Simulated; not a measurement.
# Zn2Sb2S4, r2SCAN +U: a self-consistent calculation at fixed positions

Program: an electronic-structure code (development build), plane waves with its own PAW datasets. The cell is a known structure type with other elements put in, at an estimated volume. It was generated, and needn't be a real material.

## Input

Lengths are in Å, energies in eV and positions fractional. Keys for the starting density, mixing and convergence are left out.

```yaml
crystal:
  lattice:
    - [0.0, 5.597755, 0.0]
    - [5.597755, 0.0, 0.0]
    - [2.798878, 2.798878, -5.635256]
  atoms:
    - { symbol: Zn, position: [0.0, 0.0, 0.0] }
    - { symbol: Zn, position: [0.75, 0.25, 0.5] }
    - { symbol: Sb, position: [0.5, 0.5, 0.0] }
    - { symbol: Sb, position: [0.25, 0.75, 0.5] }
    - { symbol: S, position: [0.375, 0.339, 0.75] }
    - { symbol: S, position: [0.661, 0.125, 0.25] }
    - { symbol: S, position: [0.875, 0.911, 0.75] }
    - { symbol: S, position: [0.089, 0.625, 0.25] }
kpoints:
  mp_grid: { grid: [4, 4, 3], shift: [0.5, 0.5, 0.0] }
magnetization:
  spin_polarized: false
scf:
  occupations: { method: fermi_dirac }
  lower_state_search: "off"
hamiltonian:
  pseudopotentials: { kind: paw }
  xc: r2scan
  hubbard:
    projectors: all-electron-ortho-atomic
    sites: [{ species: Zn, l: d, u_eff: 6.08 }]
basis:
  ecutwfc: 500
```

## Result

- Free energy: -23272.6262 eV per cell, -2909.0783 eV per atom (its zero depends on the PAW datasets)
- Energy extrapolated to zero smearing: -23272.5660 eV per cell
- Valence electrons: 78
- k-points at the start of the run: 16
- Spin: not polarised

Electrons near each atom are the smooth valence density's integral over a sphere (radii in Å: Zn 1.40, Sb 1.40, S 1.32). The spheres may overlap, only waves up to 11 Å⁻¹ are summed, and the values aren't ionic charges.

| Atom | Electrons |
|---|---|
| Zn 1 | 11.46 |
| Zn 2 | 11.46 |
| Sb 3 | 13.06 |
| Sb 4 | 13.06 |
| S 5 | 5.48 |
| S 6 | 5.48 |
| S 7 | 5.48 |
| S 8 | 5.48 |

Eigenvalues of the Hubbard occupation matrices (for one spin):

- Zn 1 3d: 1.00 1.00 1.00 1.00 1.00
- Zn 2 3d: 1.00 1.00 1.00 1.00 1.00

Long-wave Fourier components of the smooth valence density, as its integral over the cell times exp(-iG·r), in electrons:

| h k l | d, Å | Re | Im |
|---|---|---|---|
| 0 1 0 | 5.013 | -0.23 | 0.22 |
| 0 1 1 | 5.013 | -0.23 | -0.22 |
| 1 0 0 | 5.013 | -0.22 | -0.23 |
| 1 0 1 | 5.013 | -0.22 | 0.23 |
| 1 -1 1 | 3.239 | 36.2 | 11.6 |
| 1 -1 -1 | 3.239 | 36.2 | -11.6 |
| 1 1 0 | 3.239 | 36.2 | 11.6 |
| 1 1 2 | 3.239 | 36.2 | -11.6 |
| 0 1 2 | 3.119 | -1.45 | 1.45 |
| 0 1 -1 | 3.119 | -1.45 | -1.45 |
| 1 0 2 | 3.119 | -1.45 | -1.45 |
| 1 0 -1 | 3.119 | -1.45 | 1.45 |
| 0 0 2 | 2.818 | 23.7 | 0.00 |
| 0 2 1 | 2.799 | 24.0 | 0.00 |

This state isn't known to be the ground state.
